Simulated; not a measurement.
# OK, r2SCAN: a self-consistent calculation at fixed positions

Program: an electronic-structure code (development build), plane waves with its own PAW datasets. The system is an isolated atom, molecule or cluster in a periodic box.

## Input

Lengths are in Å, energies in eV and positions fractional. Keys for the starting density, mixing and convergence are left out.

```yaml
crystal:
  lattice:
    - [14.491692, 0.0, 0.0]
    - [0.0, 14.491692, 0.0]
    - [0.0, 0.0, 14.491692]
  atoms:
    - { symbol: O, position: [0.5, 0.5, 0.370396411], spin: 0.5 }
    - { symbol: K, position: [0.5, 0.5, 0.629603589], spin: 0.5 }
kpoints:
  mp_grid: { grid: [1, 1, 1], shift: [0.0, 0.0, 0.0] }
magnetization:
  spin_polarized: true
scf:
  occupations: { method: fermi_dirac, width: 0.0572 }
hamiltonian:
  pseudopotentials: { kind: paw }
  xc: r2scan
basis:
  ecutwfc: 500
```

## Result

- Free energy: -2106.3655 eV per cell, -1053.1827 eV per atom (its zero depends on the PAW datasets)
- Energy extrapolated to zero smearing: -2106.3629 eV per cell
- Valence electrons: 15
- k-points at the start of the run: 1 (the crystal's symmetry wasn't imposed)
- Spin: collinear
- Total spin moment of the cell: about 1.0 μB

Electrons near each atom are the smooth valence density's integral over a sphere (radii in Å: O 0.95, K 1.40). The spheres may overlap, only waves up to 11 Å⁻¹ are summed, and the values aren't ionic charges. The spin moments are the program's own, from other spheres that don't overlap.

| Atom | Electrons | Spin moment, μB |
|---|---|---|
| O 1 | 5.25 | 1.25 |
| K 2 | 7.76 | -0.05 |

Long-wave Fourier components of the smooth valence density, as its integral over the cell times exp(-iG·r), in electrons:

| h k l | d, Å | Re | Im |
|---|---|---|---|
| 0 0 1 | 14.492 | -10.1 | 1.11 |
| 0 1 0 | 14.492 | -14.7 | 0.00 |
| 1 0 0 | 14.492 | -14.7 | 0.00 |
| 0 1 1 | 10.247 | 9.86 | -1.07 |
| 0 1 -1 | 10.247 | 9.86 | 1.07 |
| 1 0 1 | 10.247 | 9.86 | -1.07 |
| 1 0 -1 | 10.247 | 9.86 | 1.07 |
| 1 1 0 | 10.247 | 14.3 | 0.00 |
| 1 -1 0 | 10.247 | 14.4 | 0.00 |
| 1 1 1 | 8.367 | -9.61 | 1.05 |
| 1 1 -1 | 8.367 | -9.61 | -1.05 |
| 1 -1 1 | 8.367 | -9.66 | 1.01 |
| 1 -1 -1 | 8.367 | -9.66 | -1.01 |
| 0 0 2 | 7.246 | -0.70 | -1.33 |

This state isn't known to be the ground state.
